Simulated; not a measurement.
# Sb2Au2Na4, r2SCAN with spin-orbit coupling: a self-consistent calculation at fixed positions

Program: an electronic-structure code (development build), plane waves with its own PAW datasets. The cell is strained, with displaced atoms. It was generated, and needn't be a real material.

## Input

Lengths are in Å, energies in eV and positions fractional. Keys for the starting density, mixing and convergence are left out.

```yaml
crystal:
  lattice:
    - [4.664874, 3.830073, -0.125188]
    - [4.639985, -3.799533, -0.169749]
    - [0.185658, -0.03442, -5.741182]
  atoms:
    - { symbol: Sb, position: [0.207361, 0.781949, 0.746355] }
    - { symbol: Sb, position: [0.785897, 0.205598, 0.259908] }
    - { symbol: Au, position: [0.509862, 0.494213, 0.989648] }
    - { symbol: Au, position: [0.495251, 0.499975, 0.49859] }
    - { symbol: Na, position: [0.665942, 0.977331, 0.754221] }
    - { symbol: Na, position: [0.33671, 0.029092, 0.247947] }
    - { symbol: Na, position: [0.983327, 0.65509, 0.247558] }
    - { symbol: Na, position: [0.004881, 0.337408, 0.748255] }
kpoints:
  mp_grid: { grid: [3, 3, 3], shift: [0.0, 0.5, 0.5] }
magnetization:
  noncollinear: true
  spin_orbit: true
scf:
  occupations: { method: fermi_dirac }
hamiltonian:
  pseudopotentials: { kind: paw_fr }
  xc: r2scan
basis:
  ecutwfc: 500
```

## Result

- Free energy: -45212.2737 eV per cell, -5651.5342 eV per atom (its zero depends on the PAW datasets)
- Energy extrapolated to zero smearing: -45212.2734 eV per cell
- Valence electrons: 104
- k-points at the start of the run: 14
- Spin: spinor wavefunctions, with every site's spin moment under 0.01 μB

Electrons near each atom are the smooth valence density's integral over a sphere (radii in Å: Sb 1.40, Au 1.40, Na 1.40). The spheres may overlap, only waves up to 11 Å⁻¹ are summed, and the values aren't ionic charges.

| Atom | Electrons |
|---|---|
| Sb 1 | 13.26 |
| Sb 2 | 13.27 |
| Au 3 | 17.91 |
| Au 4 | 17.92 |
| Na 5 | 8.23 |
| Na 6 | 8.23 |
| Na 7 | 8.23 |
| Na 8 | 8.24 |

Long-wave Fourier components of the smooth valence density, as the integral over the cell of the density times exp(-iG·r), in electrons:

| h k l | d, Å | Re | Im |
|---|---|---|---|
| 1 0 0 | 5.917 | -19.1 | 1.33 |
| 0 1 0 | 5.875 | -20.0 | -0.90 |
| 0 0 1 | 5.732 | -0.78 | 0.94 |
| 1 1 0 | 4.645 | 35.4 | 1.21 |
| 0 1 1 | 4.209 | -11.7 | -1.28 |
| 1 0 1 | 4.183 | 9.63 | 0.81 |
| 1 0 -1 | 4.054 | -9.87 | 1.22 |
| 0 1 -1 | 4.004 | 11.2 | 1.37 |
| 1 -1 0 | 3.814 | -3.31 | -0.79 |
| 1 1 1 | 3.728 | -0.72 | 1.21 |
| 1 1 -1 | 3.501 | -1.45 | -2.29 |
| 1 -1 -1 | 3.194 | 16.0 | -2.04 |
| 1 -1 1 | 3.158 | -15.0 | -1.62 |
| 2 0 0 | 2.958 | 14.4 | -0.33 |

This state isn't known to be the ground state.
